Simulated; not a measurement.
# As2O6Ba6B2, PBE: a self-consistent calculation at fixed positions

Program: an electronic-structure code (development build), plane waves with its own PAW datasets. The cell is disordered. It was generated, and needn't be a real material.

## Input

Lengths are in Å, energies in eV and positions fractional. Keys for the starting density, mixing and convergence are left out.

```yaml
crystal:
  lattice:
    - [7.779518, 0.84251, -0.813528]
    - [-0.070133, 7.78786, 0.203067]
    - [0.692049, -0.784207, 6.198346]
  atoms:
    - { symbol: As, position: [0.078206, 0.725373, 0.239201] }
    - { symbol: As, position: [0.350574, 0.365773, 0.420941] }
    - { symbol: O, position: [0.054977, 0.397687, 0.213886] }
    - { symbol: O, position: [0.780979, 0.942697, 0.287294] }
    - { symbol: O, position: [0.969908, 0.181774, 0.262886] }
    - { symbol: O, position: [0.113451, 0.196101, 0.030469] }
    - { symbol: O, position: [0.905235, 0.829813, 0.997502] }
    - { symbol: O, position: [0.853028, 0.494412, 0.395571] }
    - { symbol: Ba, position: [0.699141, 0.225175, 0.590273] }
    - { symbol: Ba, position: [0.098164, 0.946554, 0.680285] }
    - { symbol: Ba, position: [0.551094, 0.788776, 0.568761] }
    - { symbol: Ba, position: [0.461403, 0.078365, 0.062643] }
    - { symbol: B, position: [0.790554, 0.688268, 0.220918] }
    - { symbol: B, position: [0.761638, 0.647669, 0.892688] }
    - { symbol: Ba, position: [0.444877, 0.570213, 0.050265] }
    - { symbol: Ba, position: [0.06895, 0.455258, 0.753281] }
kpoints:
  mp_grid: { grid: [3, 3, 3], shift: [0.5, 0.0, 0.5] }
magnetization:
  spin_polarized: false
scf:
  occupations: { method: fermi_dirac }
  lower_state_search: "off"
hamiltonian:
  pseudopotentials: { kind: paw }
  xc: pbe
basis:
  ecutwfc: 420
```

## Result

- Free energy: -49112.1243 eV per cell, -3069.5078 eV per atom (its zero depends on the PAW datasets)
- Energy extrapolated to zero smearing: -49111.9304 eV per cell
- Valence electrons: 132
- k-points at the start of the run: 14
- Spin: not polarised

Electrons near each atom are the smooth valence density's integral over a sphere (radii in Å: As 1.40, O 0.95, Ba 1.40, B 1.15). The spheres may overlap, only waves up to 11 Å⁻¹ are summed, and the values aren't ionic charges.

| Atom | Electrons |
|---|---|
| As 1 | 13.88 |
| As 2 | 13.97 |
| O 3 | 5.26 |
| O 4 | 5.42 |
| O 5 | 5.27 |
| O 6 | 5.40 |
| O 7 | 5.44 |
| O 8 | 5.39 |
| Ba 9 | 7.40 |
| Ba 10 | 7.38 |
| Ba 11 | 7.44 |
| Ba 12 | 7.39 |
| B 13 | 2.36 |
| B 14 | 2.39 |
| Ba 15 | 7.46 |
| Ba 16 | 7.41 |

Long-wave Fourier components of the smooth valence density, as the integral over the cell of the density times exp(-iG·r), in electrons:

| h k l | d, Å | Re | Im |
|---|---|---|---|
| 1 0 0 | 7.831 | 17.9 | -6.33 |
| 0 1 0 | 7.716 | -9.20 | 0.59 |
| 0 0 1 | 6.254 | -4.56 | -26.0 |
| 1 1 0 | 5.779 | -9.09 | 16.4 |
| 1 -1 0 | 5.252 | 8.98 | 3.35 |
| 0 1 -1 | 5.115 | 5.55 | 2.98 |
| 1 0 1 | 4.894 | 4.71 | -14.6 |
| 1 0 -1 | 4.880 | 11.0 | 7.21 |
| 0 1 1 | 4.638 | 9.02 | 14.5 |
| 1 1 -1 | 4.407 | -19.0 | -8.44 |
| 1 -1 1 | 4.168 | 4.09 | -4.26 |
| 1 1 1 | 4.099 | 10.8 | -1.11 |
| 2 0 0 | 3.916 | 17.6 | -1.29 |
| 1 -1 -1 | 3.890 | 2.13 | 0.63 |

This state isn't known to be the ground state.
